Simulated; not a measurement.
# S2O8Au2, LDA: a self-consistent calculation at fixed positions

Program: an electronic-structure code (development build), plane waves with its own PAW datasets. The cell is a slab in vacuum. It was generated, and needn't be a real material.

## Input

Lengths are in Å, energies in eV and positions fractional. Keys for the starting density, mixing and convergence are left out.

```yaml
crystal:
  lattice:
    - [6.093984, 0.0, 0.0]
    - [-1.679788, -5.778742, 0.0]
    - [0.0, 0.0, 13.866346]
  atoms:
    - { symbol: S, position: [0.587548, 0.414131, 0.130508] }
    - { symbol: S, position: [0.936232, 0.029617, 0.209198] }
    - { symbol: O, position: [0.365764, 0.622636, 0.042104] }
    - { symbol: O, position: [0.240614, 0.368295, 0.238783] }
    - { symbol: O, position: [0.743763, 0.303204, 0.262185] }
    - { symbol: O, position: [0.615239, 0.745578, 0.237933] }
    - { symbol: O, position: [0.145364, 0.78562, 0.27428] }
    - { symbol: O, position: [0.919626, 0.710594, 0.100333] }
    - { symbol: O, position: [0.814769, 0.186588, 0.097347] }
    - { symbol: O, position: [0.301019, 0.061854, 0.093245] }
    - { symbol: Au, position: [0.205256, 0.814433, 0.046591] }
    - { symbol: Au, position: [0.355999, 0.652092, 0.30522] }
kpoints:
  mp_grid: { grid: [3, 3, 1], shift: [0.5, 0.0, 0.0] }
magnetization:
  spin_polarized: false
scf:
  occupations: { method: gaussian, width: 0.0887 }
  lower_state_search: "off"
hamiltonian:
  pseudopotentials: { kind: paw }
  xc: lda
basis:
  ecutwfc: 420
```

## Result

- Free energy: -31873.7776 eV per cell, -2656.1481 eV per atom (its zero depends on the PAW datasets)
- Energy extrapolated to zero smearing: -31873.7619 eV per cell
- Valence electrons: 98
- k-points at the start of the run: 5
- Spin: not polarised

Electrons near each atom are the smooth valence density's integral over a sphere (radii in Å: S 1.32, O 0.95, Au 1.40). The spheres may overlap, only waves up to 11 Å⁻¹ are summed, and the values aren't ionic charges.

| Atom | Electrons |
|---|---|
| S 1 | 4.60 |
| S 2 | 4.67 |
| O 3 | 5.65 |
| O 4 | 5.42 |
| O 5 | 5.20 |
| O 6 | 5.55 |
| O 7 | 5.59 |
| O 8 | 5.51 |
| O 9 | 5.27 |
| O 10 | 5.93 |
| Au 11 | 19.65 |
| Au 12 | 18.72 |

Long-wave Fourier components of the smooth valence density, as the integral over the cell of the density times exp(-iG·r), in electrons:

| h k l | d, Å | Re | Im |
|---|---|---|---|
| 0 0 1 | 13.866 | 36.5 | -67.7 |
| 0 0 2 | 6.933 | -15.1 | -23.8 |
| 1 0 0 | 5.852 | -4.21 | -26.4 |
| 0 1 0 | 5.779 | -5.01 | 28.4 |
| 1 0 1 | 5.391 | -7.04 | -4.95 |
| 1 0 -1 | 5.391 | 18.8 | -15.4 |
| 0 1 1 | 5.334 | 23.8 | 17.2 |
| 0 1 -1 | 5.334 | -7.17 | 1.96 |
| 1 -1 0 | 4.843 | -14.1 | 3.99 |
| 0 0 3 | 4.622 | 17.6 | -2.38 |
| 1 -1 1 | 4.572 | 1.61 | -9.35 |
| 1 -1 -1 | 4.572 | -17.3 | -19.5 |
| 1 0 2 | 4.472 | 9.65 | -14.7 |
| 1 0 -2 | 4.472 | 3.81 | 1.57 |

This state isn't known to be the ground state.
